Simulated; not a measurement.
# Au2Ga4La2, PBEsol: a self-consistent calculation at fixed positions

Program: an electronic-structure code (development build), plane waves with its own PAW datasets. The cell is a known structure type with other elements put in, then strained and with its atoms displaced. It was generated, and needn't be a real material.

## Input

Lengths are in Å, energies in eV and positions fractional. Keys for the starting density, mixing and convergence are left out.

```yaml
crystal:
  lattice:
    - [4.144196, 0.009144, 0.023889]
    - [0.009144, 4.174806, -0.026126]
    - [0.05618, -0.061439, 9.694202]
  atoms:
    - { symbol: Au, position: [0.796685, 0.224278, 0.997639] }
    - { symbol: Au, position: [0.227351, 0.751267, 0.010049] }
    - { symbol: Ga, position: [0.266794, 0.268663, 0.188179] }
    - { symbol: Ga, position: [0.740003, 0.726197, 0.834846] }
    - { symbol: La, position: [0.248095, 0.270955, 0.746981] }
    - { symbol: La, position: [0.699753, 0.761759, 0.236643] }
    - { symbol: Ga, position: [0.767117, 0.31584, 0.500542] }
    - { symbol: Ga, position: [0.202, 0.764867, 0.488901] }
kpoints:
  mp_grid: { grid: [4, 4, 2], shift: [0.0, 0.5, 0.0] }
magnetization:
  spin_polarized: false
scf:
  occupations: { method: fermi_dirac }
  lower_state_search: "off"
hamiltonian:
  pseudopotentials: { kind: paw }
  xc: pbesol
basis:
  ecutwfc: 420
```

## Result

- Free energy: -53311.9449 eV per cell, -6663.9931 eV per atom (its zero depends on the PAW datasets)
- Energy extrapolated to zero smearing: -53311.8274 eV per cell
- Valence electrons: 112
- k-points at the start of the run: 16
- Spin: not polarised

Electrons near each atom are the smooth valence density's integral over a sphere (radii in Å: Au 1.40, Ga 1.40, La 1.40). The spheres may overlap, only waves up to 11 Å⁻¹ are summed, and the values aren't ionic charges.

| Atom | Electrons |
|---|---|
| Au 1 | 18.08 |
| Au 2 | 18.08 |
| Ga 3 | 12.21 |
| Ga 4 | 12.25 |
| La 5 | 8.31 |
| La 6 | 8.39 |
| Ga 7 | 11.89 |
| Ga 8 | 11.89 |

Long-wave Fourier components of the smooth valence density, as its integral over the cell times exp(-iG·r), in electrons:

| h k l | d, Å | Re | Im |
|---|---|---|---|
| 0 0 1 | 9.693 | 22.9 | -2.48 |
| 0 0 2 | 4.847 | 25.5 | 0.41 |
| 0 1 0 | 4.175 | -4.00 | 1.05 |
| 1 0 0 | 4.144 | 6.89 | -0.30 |
| 0 1 -1 | 3.852 | 9.30 | 2.68 |
| 1 0 1 | 3.826 | -7.99 | 3.07 |
| 0 1 1 | 3.817 | -0.67 | -0.22 |
| 1 0 -1 | 3.795 | 9.96 | -0.99 |
| 0 0 3 | 3.231 | -13.2 | 0.25 |
| 0 1 -2 | 3.183 | 14.3 | 3.21 |
| 1 0 2 | 3.168 | -3.29 | 3.18 |
| 0 1 2 | 3.143 | -12.4 | 2.54 |
| 1 0 -2 | 3.132 | 25.7 | 1.81 |
| 1 1 0 | 2.948 | 14.3 | -2.95 |

This state isn't known to be the ground state.
